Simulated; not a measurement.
# F6CsBrI, LC-ωPBE: a self-consistent calculation at fixed positions

Program: an electronic-structure code (development build), plane waves with its own PAW datasets. The cell is a crystal's, with a point defect. It was generated, and needn't be a real material.

## Input

Lengths are in Å, energies in eV and positions fractional. Keys for the starting density, mixing and convergence are left out.

```yaml
crystal:
  lattice:
    - [5.61482, -0.034832, -0.06583]
    - [-0.670316, 5.499987, 0.091255]
    - [-0.696162, -0.614652, 5.538052]
  atoms:
    - { symbol: F, position: [0.096179, 0.801594, 0.705858] }
    - { symbol: F, position: [0.709242, 0.087281, 0.806205] }
    - { symbol: F, position: [0.823937, 0.708435, 0.084669] }
    - { symbol: F, position: [0.932248, 0.184449, 0.303359] }
    - { symbol: F, position: [0.311424, 0.912049, 0.193632] }
    - { symbol: F, position: [0.180627, 0.311018, 0.917182] }
    - { symbol: Cs, position: [0.543442, 0.527254, 0.518666] }
    - { symbol: Br, position: [0.010391, 0.998461, 0.006782] }
    - { symbol: I, position: [0.055632, 0.590522, 0.934813] }
kpoints:
  mp_grid: { grid: [2, 2, 2], shift: [0, 0, 0] }
magnetization:
  spin_polarized: false
scf:
  occupations: { method: fermi_dirac, width: 0.0828 }
hamiltonian:
  pseudopotentials: { kind: paw }
  xc: lc_wpbe
total_charge: 1
basis:
  ecutwfc: 420
```

## Result

The hybrid ran on the mesh above. Its free energy and density were then corrected to a 3×4×3 mesh, by adding the change that a PBE run showed between the two meshes.

- Free energy: -20806.6085 eV per cell, -2311.8454 eV per atom (its zero depends on the PAW datasets)
- Valence electrons: 74
- k-points at the start of the run: 8
- Spin: not polarised

Electrons near each atom are the smooth valence density's integral over a sphere (radii in Å: F 0.96, Cs 1.40, Br 1.40, I 1.40). The spheres may overlap, only waves up to 11 Å⁻¹ are summed, and the values aren't ionic charges.

| Atom | Electrons |
|---|---|
| F 1 | 6.85 |
| F 2 | 6.60 |
| F 3 | 6.92 |
| F 4 | 6.61 |
| F 5 | 6.65 |
| F 6 | 6.92 |
| Cs 7 | 6.67 |
| Br 8 | 6.63 |
| I 9 | 16.44 |

Long-wave Fourier components of the smooth valence density, as its integral over the cell times exp(-iG·r), in electrons:

| h k l | d, Å | Re | Im |
|---|---|---|---|
| 0 0 1 | 5.538 | 23.3 | 6.06 |
| 1 0 0 | 5.510 | 24.7 | -4.12 |
| 0 1 0 | 5.471 | -1.01 | 8.90 |
| 1 0 -1 | 4.228 | 17.8 | -9.59 |
| 1 -1 0 | 4.185 | -5.87 | -2.21 |
| 0 1 -1 | 4.094 | -0.25 | 11.4 |
| 0 1 1 | 3.717 | -4.06 | 0.18 |
| 1 0 1 | 3.648 | 18.7 | -1.02 |
| 1 1 0 | 3.637 | 0.38 | 7.27 |
| 1 -1 -1 | 3.401 | -6.96 | 3.21 |
| 1 1 -1 | 3.292 | 2.02 | 11.7 |
| 1 -1 1 | 3.280 | -4.88 | -6.94 |
| 1 1 1 | 2.838 | -34.0 | 7.61 |
| 0 0 2 | 2.769 | -0.20 | 6.55 |

This state isn't known to be the ground state.
